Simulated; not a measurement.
# Cs2Ho2, r2SCAN: a self-consistent calculation at fixed positions

Program: an electronic-structure code (development build), plane waves with its own PAW datasets. The cell is a known structure type with other elements put in, at an estimated volume. It was generated, and needn't be a real material.

## Input

Lengths are in Å, energies in eV and positions fractional. Keys for the starting density, mixing and convergence are left out.

```yaml
crystal:
  lattice:
    - [4.15809568, 0.0, 0.0]
    - [0.0, 8.31619135, 0.0]
    - [0.0, 0.0, 4.15809568]
  atoms:
    - { symbol: Cs, position: [0.0, 0.0, 0.0] }
    - { symbol: Cs, position: [0.0, 0.5, 0.0] }
    - { symbol: Ho, position: [0.5, 0.25, 0.5] }
    - { symbol: Ho, position: [0.5, 0.75, 0.5] }
kpoints:
  mp_grid: { grid: [4, 2, 4], shift: [0.0, 0.5, 0.0] }
magnetization:
  spin_polarized: true
scf:
  occupations: { method: gaussian, width: 0.0145 }
hamiltonian:
  pseudopotentials: { kind: paw }
  xc: r2scan
basis:
  ecutwfc: 500
```

## Result

- Free energy: -34031.5088 eV per cell, -8507.8772 eV per atom (its zero depends on the PAW datasets)
- Energy extrapolated to zero smearing: -34031.5078 eV per cell
- Valence electrons: 60
- k-points at the start of the run: 16 (the crystal's symmetry wasn't imposed)
- Spin: collinear
- Total spin moment of the cell: about 9.6 μB

Electrons near each atom are the smooth valence density's integral over a sphere (radii in Å: Cs 1.40, Ho 1.40). The spheres may overlap, only waves up to 11 Å⁻¹ are summed, and the values aren't ionic charges. The spin moments are the program's own, from other spheres that don't overlap.

| Atom | Electrons | Spin moment, μB |
|---|---|---|
| Cs 1 | 6.75 | 0.18 |
| Cs 2 | 6.75 | 0.18 |
| Ho 3 | 18.88 | 3.92 |
| Ho 4 | 18.88 | 3.92 |

Long-wave Fourier components of the smooth valence density, as its integral over the cell times exp(-iG·r), in electrons:

| h k l | d, Å | Re | Im |
|---|---|---|---|
| 0 0 1 | 4.158 | -22.7 | 0.00 |
| 1 0 0 | 4.158 | -22.7 | 0.00 |
| 0 2 0 | 4.158 | -22.8 | 0.00 |
| 1 0 1 | 2.940 | 32.2 | 0.00 |
| 1 0 -1 | 2.940 | 32.2 | 0.00 |
| 0 2 1 | 2.940 | 32.2 | 0.00 |
| 0 2 -1 | 2.940 | 32.2 | 0.00 |
| 1 2 0 | 2.940 | 32.2 | 0.00 |
| 1 -2 0 | 2.940 | 32.2 | 0.00 |
| 1 2 1 | 2.401 | -19.4 | 0.00 |
| 1 2 -1 | 2.401 | -19.4 | 0.00 |
| 1 -2 1 | 2.401 | -19.4 | 0.00 |
| 1 -2 -1 | 2.401 | -19.4 | 0.00 |
| 0 0 2 | 2.079 | 21.6 | 0.00 |

This state isn't known to be the ground state. An open f shell has many self-consistent states, and a run often ends in a higher one.
